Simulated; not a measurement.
# Pb3Te3Al2C2Mg, r2SCAN: a self-consistent calculation at fixed positions

Program: an electronic-structure code (development build), plane waves with its own PAW datasets. The cell is a stack of two films. It was generated, and needn't be a real material.

## Input

Lengths are in Å, energies in eV and positions fractional. Keys for the starting density, mixing and convergence are left out.

```yaml
crystal:
  lattice:
    - [3.798895, 0.081892, -0.065157]
    - [-1.828527, 3.409538, 0.00214]
    - [-0.323224, -0.174357, 20.004412]
  atoms:
    - { symbol: Pb, position: [0.46327, 0.518444, 0.062522] }
    - { symbol: Pb, position: [0.147109, 0.855717, 0.312507] }
    - { symbol: Pb, position: [0.8153, 0.201266, 0.564548] }
    - { symbol: Te, position: [0.805835, 0.198976, 0.186253] }
    - { symbol: Te, position: [0.463188, 0.539818, 0.438248] }
    - { symbol: Te, position: [0.116806, 0.856277, 0.684327] }
    - { symbol: Al, position: [0.086871, 0.60637, 0.86809] }
    - { symbol: Al, position: [0.431789, 0.260265, 0.919586] }
    - { symbol: C, position: [0.117304, 0.592943, 0.942163] }
    - { symbol: C, position: [0.42209, 0.244512, 0.839332] }
    - { symbol: Mg, position: [0.766653, 0.937113, 0.787239] }
kpoints:
  mp_grid: { grid: [5, 5, 1], shift: [0.5, 0.0, 0.5] }
magnetization:
  spin_polarized: false
scf:
  occupations: { method: gaussian, width: 0.1175 }
  lower_state_search: "off"
hamiltonian:
  pseudopotentials: { kind: paw }
  xc: r2scan
basis:
  ecutwfc: 500
```

## Result

- Free energy: -60250.2929 eV per cell, -5477.2994 eV per atom (its zero depends on the PAW datasets)
- Energy extrapolated to zero smearing: -60250.2781 eV per cell
- Valence electrons: 114
- k-points at the start of the run: 13
- Spin: not polarised

Electrons near each atom are the smooth valence density's integral over a sphere (radii in Å: Pb 1.40, Te 1.40, Al 1.40, C 1.06, Mg 1.40). The spheres may overlap, only waves up to 11 Å⁻¹ are summed, and the values aren't ionic charges.

| Atom | Electrons |
|---|---|
| Pb 1 | 11.87 |
| Pb 2 | 11.86 |
| Pb 3 | 11.87 |
| Te 4 | 14.02 |
| Te 5 | 14.02 |
| Te 6 | 14.18 |
| Al 7 | 3.66 |
| Al 8 | 3.25 |
| C 9 | 4.00 |
| C 10 | 3.98 |
| Mg 11 | 9.09 |

Long-wave Fourier components of the smooth valence density, as its integral over the cell times exp(-iG·r), in electrons:

| h k l | d, Å | Re | Im |
|---|---|---|---|
| 0 0 1 | 19.994 | -7.39 | -0.69 |
| 0 0 2 | 9.997 | -7.18 | -5.76 |
| 0 0 3 | 6.665 | -3.24 | -7.57 |
| 0 0 4 | 4.998 | -0.79 | 1.85 |
| 0 0 5 | 3.999 | 2.17 | -5.22 |
| 0 1 0 | 3.448 | 2.94 | 1.77 |
| 0 1 -1 | 3.407 | 1.78 | -15.1 |
| 0 1 1 | 3.388 | -11.9 | 8.07 |
| 1 0 0 | 3.385 | 1.77 | 2.89 |
| 1 0 -1 | 3.358 | -3.72 | -5.67 |
| 0 0 6 | 3.332 | 1.64 | -2.89 |
| 1 0 1 | 3.317 | -4.53 | 7.99 |
| 0 1 -2 | 3.276 | -17.0 | -1.41 |
| 1 -1 0 | 3.268 | 1.45 | 4.75 |

This state isn't known to be the ground state.
